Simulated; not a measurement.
# FeRh3Sr, r2SCAN with spin-orbit coupling: a self-consistent calculation at fixed positions

Program: an electronic-structure code (development build), plane waves with its own PAW datasets. The cell is a known structure type with other elements put in, at an estimated volume. It was generated, and needn't be a real material.

## Input

Lengths are in Å, energies in eV and positions fractional. Keys for the starting density, mixing and convergence are left out.

```yaml
crystal:
  lattice:
    - [4.251984, 0.0, 0.0]
    - [0.0, 4.251984, 0.0]
    - [0.0, 0.0, 4.251984]
  atoms:
    - { symbol: Fe, position: [0.5, 0.5, 0.5] }
    - { symbol: Rh, position: [0.5, 0.5, 0.0] }
    - { symbol: Rh, position: [0.0, 0.5, 0.5] }
    - { symbol: Rh, position: [0.5, 0.0, 0.5] }
    - { symbol: Sr, position: [0.0, 0.0, 0.0] }
kpoints:
  mp_grid: { grid: [4, 4, 4], shift: [0.0, 0.0, 0.0] }
magnetization:
  noncollinear: true
  spin_orbit: true
scf:
  occupations: { method: gaussian, width: 0.1412 }
hamiltonian:
  pseudopotentials: { kind: paw_fr }
  xc: r2scan
basis:
  ecutwfc: 500
```

## Result

- Free energy: -27256.5303 eV per cell, -5451.3061 eV per atom (its zero depends on the PAW datasets)
- Energy extrapolated to zero smearing: -27256.5043 eV per cell
- Valence electrons: 77
- k-points at the start of the run: 10
- Spin: spinor wavefunctions, with every site's spin moment under 0.01 μB

Electrons near each atom are the smooth valence density's integral over a sphere (radii in Å: Fe 1.40, Rh 1.40, Sr 1.40). The spheres may overlap, only waves up to 11 Å⁻¹ are summed, and the values aren't ionic charges.

| Atom | Electrons |
|---|---|
| Fe 1 | 18.14 |
| Rh 2 | 16.74 |
| Rh 3 | 16.74 |
| Rh 4 | 16.74 |
| Sr 5 | 8.30 |

Long-wave Fourier components of the smooth valence density, as its integral over the cell times exp(-iG·r), in electrons:

| h k l | d, Å | Re | Im |
|---|---|---|---|
| 0 0 1 | 4.252 | -20.2 | 0.00 |
| 0 1 0 | 4.252 | -20.2 | 0.00 |
| 1 0 0 | 4.252 | -20.2 | 0.00 |
| 0 1 1 | 3.007 | 5.31 | 0.00 |
| 0 1 -1 | 3.007 | 5.31 | 0.00 |
| 1 0 1 | 3.007 | 5.31 | 0.00 |
| 1 0 -1 | 3.007 | 5.31 | 0.00 |
| 1 1 0 | 3.007 | 5.31 | 0.00 |
| 1 -1 0 | 3.007 | 5.31 | 0.00 |
| 1 1 1 | 2.455 | 19.9 | 0.00 |
| 1 1 -1 | 2.455 | 19.9 | 0.00 |
| 1 -1 1 | 2.455 | 19.9 | 0.00 |
| 1 -1 -1 | 2.455 | 19.9 | 0.00 |
| 0 0 2 | 2.126 | 33.4 | 0.00 |

A later search on this cell and these settings reached a state 81 meV per atom lower, so the state above isn't the ground state.
